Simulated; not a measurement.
# Se4Si2, a composed functional: a self-consistent calculation at fixed positions

Program: an electronic-structure code (development build), plane waves with its own PAW datasets. The cell is strained, with displaced atoms. It was generated, and needn't be a real material.

## Input

Lengths are in Å, energies in eV and positions fractional. Keys for the starting density, mixing and convergence are left out.

```yaml
crystal:
  lattice:
    - [0.021959, 5.714304, 0.074619]
    - [5.860368, 0.022988, 0.039356]
    - [2.909313, 2.805427, -4.894348]
  atoms:
    - { symbol: Se, position: [0.206701, 0.157041, 0.98199] }
    - { symbol: Se, position: [0.804366, 0.932501, 0.96138] }
    - { symbol: Se, position: [0.305864, 0.642676, 0.004985] }
    - { symbol: Se, position: [0.632329, 0.367051, 0.02601] }
    - { symbol: Si, position: [0.222666, 0.293756, 0.46387] }
    - { symbol: Si, position: [0.802841, 0.763535, 0.471199] }
kpoints:
  mp_grid: { grid: [4, 4, 4], shift: [0.0, 0.0, 0.0] }
magnetization:
  spin_polarized: false
scf:
  occupations: { method: tetrahedron }
  lower_state_search: "off"
hamiltonian:
  pseudopotentials: { kind: paw }
  xc: { exchange: r2scan, correlation: pbesol }
basis:
  ecutwfc: 500
```

## Result

- Free energy: -23213.0870 eV per cell, -3868.8478 eV per atom (its zero depends on the PAW datasets)
- Valence electrons: 72
- k-points at the start of the run: 36
- Spin: not polarised

Electrons near each atom are the smooth valence density's integral over a sphere (radii in Å: Se 1.40, Si 1.40). The spheres may overlap, only waves up to 11 Å⁻¹ are summed, and the values aren't ionic charges.

| Atom | Electrons |
|---|---|
| Se 1 | 14.80 |
| Se 2 | 14.83 |
| Se 3 | 14.94 |
| Se 4 | 14.91 |
| Si 5 | 2.84 |
| Si 6 | 2.60 |

Long-wave Fourier components of the smooth valence density, as its integral over the cell times exp(-iG·r), in electrons:

| h k l | d, Å | Re | Im |
|---|---|---|---|
| 0 1 0 | 5.072 | 1.86 | -5.17 |
| 0 1 1 | 5.014 | 1.02 | 0.46 |
| 1 0 0 | 5.004 | -4.44 | -3.15 |
| 0 0 1 | 4.950 | 49.2 | 1.22 |
| 1 0 1 | 4.894 | -7.23 | -0.36 |
| 1 1 1 | 4.106 | 17.0 | 3.01 |
| 1 -1 0 | 4.075 | 16.5 | 3.85 |
| 1 1 0 | 3.204 | 11.4 | 6.94 |
| 1 -1 -1 | 3.161 | 12.2 | -0.21 |
| 1 -1 1 | 3.132 | 6.21 | 5.78 |
| 1 1 2 | 3.118 | 7.91 | -1.37 |
| 0 2 1 | 2.930 | 1.69 | -0.74 |
| 0 1 -1 | 2.891 | 2.81 | -8.37 |
| 1 0 -1 | 2.890 | -4.42 | -4.98 |

This state isn't known to be the ground state.
